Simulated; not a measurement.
# Li4Zn2Si2Se8, r2SCAN: a self-consistent calculation at fixed positions

Program: an electronic-structure code (development build), plane waves with its own PAW datasets. The cell is a known structure type with other elements put in, at an estimated volume. It was generated, and needn't be a real material.

## Input

Lengths are in Å, energies in eV and positions fractional. Keys for the starting density, mixing and convergence are left out.

```yaml
crystal:
  lattice:
    - [6.434807, 0.0, 0.0]
    - [0.0, 6.736732, 0.0]
    - [-0.008899, 0.0, 8.095885]
  atoms:
    - { symbol: Li, position: [0.05, 0.84, 0.89] }
    - { symbol: Li, position: [0.55, 0.16, 0.39] }
    - { symbol: Li, position: [0.54, 0.689, 0.114] }
    - { symbol: Li, position: [0.04, 0.311, 0.614] }
    - { symbol: Zn, position: [0.5253, 0.67983, 0.64247] }
    - { symbol: Zn, position: [0.0253, 0.32017, 0.14247] }
    - { symbol: Si, position: [0.02507, 0.82275, 0.38942] }
    - { symbol: Si, position: [0.52507, 0.17725, 0.88942] }
    - { symbol: Se, position: [0.64052, 0.34149, 0.65309] }
    - { symbol: Se, position: [0.14052, 0.65851, 0.15309] }
    - { symbol: Se, position: [0.64566, 0.85216, 0.88273] }
    - { symbol: Se, position: [0.14566, 0.14784, 0.38273] }
    - { symbol: Se, position: [0.66495, 0.81335, 0.39573] }
    - { symbol: Se, position: [0.16495, 0.18665, 0.89573] }
    - { symbol: Se, position: [0.15131, 0.6802, 0.62928] }
    - { symbol: Se, position: [0.65131, 0.3198, 0.12928] }
kpoints:
  mp_grid: { grid: [3, 3, 3], shift: [0.5, 0.5, 0.5] }
magnetization:
  spin_polarized: false
scf:
  occupations: { method: fermi_dirac }
  lower_state_search: "off"
hamiltonian:
  pseudopotentials: { kind: paw }
  xc: r2scan
basis:
  ecutwfc: 500
```

## Result

- Free energy: -52590.3611 eV per cell, -3286.8976 eV per atom (its zero depends on the PAW datasets)
- Energy extrapolated to zero smearing: -52590.3611 eV per cell
- Valence electrons: 172
- k-points at the start of the run: 10
- Spin: not polarised

Electrons near each atom are the smooth valence density's integral over a sphere (radii in Å: Li 1.40, Zn 1.40, Si 1.40, Se 1.40). The spheres may overlap, only waves up to 11 Å⁻¹ are summed, and the values aren't ionic charges.

| Atom | Electrons |
|---|---|
| Li 1 | 2.85 |
| Li 2 | 2.85 |
| Li 3 | 2.93 |
| Li 4 | 2.93 |
| Zn 5 | 11.47 |
| Zn 6 | 11.47 |
| Si 7 | 3.47 |
| Si 8 | 3.47 |
| Se 9 | 15.18 |
| Se 10 | 15.18 |
| Se 11 | 15.24 |
| Se 12 | 15.24 |
| Se 13 | 15.21 |
| Se 14 | 15.21 |
| Se 15 | 15.20 |
| Se 16 | 15.20 |

Long-wave Fourier components of the smooth valence density, as its integral over the cell times exp(-iG·r), in electrons:

| h k l | d, Å | Re | Im |
|---|---|---|---|
| 0 1 0 | 6.737 | -5.32 | 0.00 |
| 0 1 1 | 5.178 | -9.95 | -16.4 |
| 0 1 -1 | 5.178 | 9.95 | -16.4 |
| 1 0 -1 | 5.040 | 9.55 | 17.4 |
| 1 0 1 | 5.035 | 4.04 | -19.5 |
| 1 1 0 | 4.653 | -3.35 | -11.8 |
| 1 -1 0 | 4.653 | 3.35 | 11.8 |
| 0 0 2 | 4.048 | -3.33 | -14.8 |
| 1 1 -1 | 4.036 | -7.54 | -2.79 |
| 1 -1 -1 | 4.036 | -7.54 | -2.79 |
| 1 1 1 | 4.033 | -6.50 | 7.48 |
| 1 -1 1 | 4.033 | -6.50 | 7.48 |
| 0 1 2 | 3.470 | 10.9 | 57.7 |
| 0 1 -2 | 3.470 | 10.9 | -57.7 |

This state isn't known to be the ground state.
